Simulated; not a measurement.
# MgCl2O2H4, r2SCAN: a self-consistent calculation at fixed positions

Program: an electronic-structure code (development build), plane waves with its own PAW datasets. The cell is a slab in vacuum. It was generated, and needn't be a real material.

## Input

Lengths are in Å, energies in eV and positions fractional. Keys for the starting density, mixing and convergence are left out.

```yaml
crystal:
  lattice:
    - [5.581241, 0.0, 0.0]
    - [0.519521, 3.576848, 0.0]
    - [0.0, 0.0, 21.66263563]
  atoms:
    - { symbol: Mg, position: [0.870867, 0.135154, 0.54375787] }
    - { symbol: Cl, position: [0.102051, 0.558483, 0.60761931] }
    - { symbol: Cl, position: [0.666028, 0.656215, 0.48141203] }
    - { symbol: O, position: [0.615645, 0.133513, 0.60045848] }
    - { symbol: O, position: [0.156786, 0.07556, 0.48475921] }
    - { symbol: H, position: [0.734168, 0.873286, 0.39238069] }
    - { symbol: H, position: [0.464899, 0.266181, 0.60443263] }
    - { symbol: H, position: [0.169921, 0.170411, 0.4455569] }
    - { symbol: H, position: [0.324139, 0.900733, 0.48485534] }
kpoints:
  mp_grid: { grid: [3, 5, 1], shift: [0.5, 0.0, 0.0] }
magnetization:
  spin_polarized: false
scf:
  occupations: { method: cold, width: 0.0577 }
  lower_state_search: "off"
hamiltonian:
  pseudopotentials: { kind: paw }
  xc: r2scan
efield:
  axis: 3
  dipole_correction: true
  amplitude: 0.132
basis:
  ecutwfc: 500
```

## Result

- Free energy: -5295.2531 eV per cell, -588.3615 eV per atom (its zero depends on the PAW datasets)
- Energy extrapolated to zero smearing: -5295.2540 eV per cell
- Valence electrons: 40
- k-points at the start of the run: 8
- Spin: not polarised

Electrons near each atom are the smooth valence density's integral over a sphere (radii in Å: Mg 1.40, Cl 1.28, O 0.95, H 0.66). The spheres may overlap, only waves up to 11 Å⁻¹ are summed, and the values aren't ionic charges.

| Atom | Electrons |
|---|---|
| Mg 1 | 9.41 |
| Cl 2 | 6.17 |
| Cl 3 | 6.16 |
| O 4 | 5.79 |
| O 5 | 6.02 |
| H 6 | 0.44 |
| H 7 | 1.21 |
| H 8 | 1.18 |
| H 9 | 0.86 |

Long-wave Fourier components of the smooth valence density, as its integral over the cell times exp(-iG·r), in electrons:

| h k l | d, Å | Re | Im |
|---|---|---|---|
| 0 0 1 | 21.663 | -35.9 | 8.81 |
| 0 0 2 | 10.831 | 25.6 | -13.8 |
| 0 0 3 | 7.221 | -13.4 | 13.1 |
| 1 0 0 | 5.523 | 5.76 | 6.20 |
| 0 0 4 | 5.416 | 3.81 | -7.69 |
| 1 0 1 | 5.352 | -6.72 | -4.25 |
| 1 0 -1 | 5.352 | -4.17 | -7.34 |
| 1 0 2 | 4.920 | 7.48 | 1.93 |
| 1 0 -2 | 4.920 | 1.90 | 7.28 |
| 1 0 3 | 4.387 | -8.33 | 0.51 |
| 1 0 -3 | 4.387 | 0.62 | -6.06 |
| 0 0 5 | 4.332 | 0.66 | 0.58 |
| 1 0 4 | 3.867 | 9.05 | -3.01 |
| 1 0 -4 | 3.867 | -2.75 | 4.27 |

This state isn't known to be the ground state.
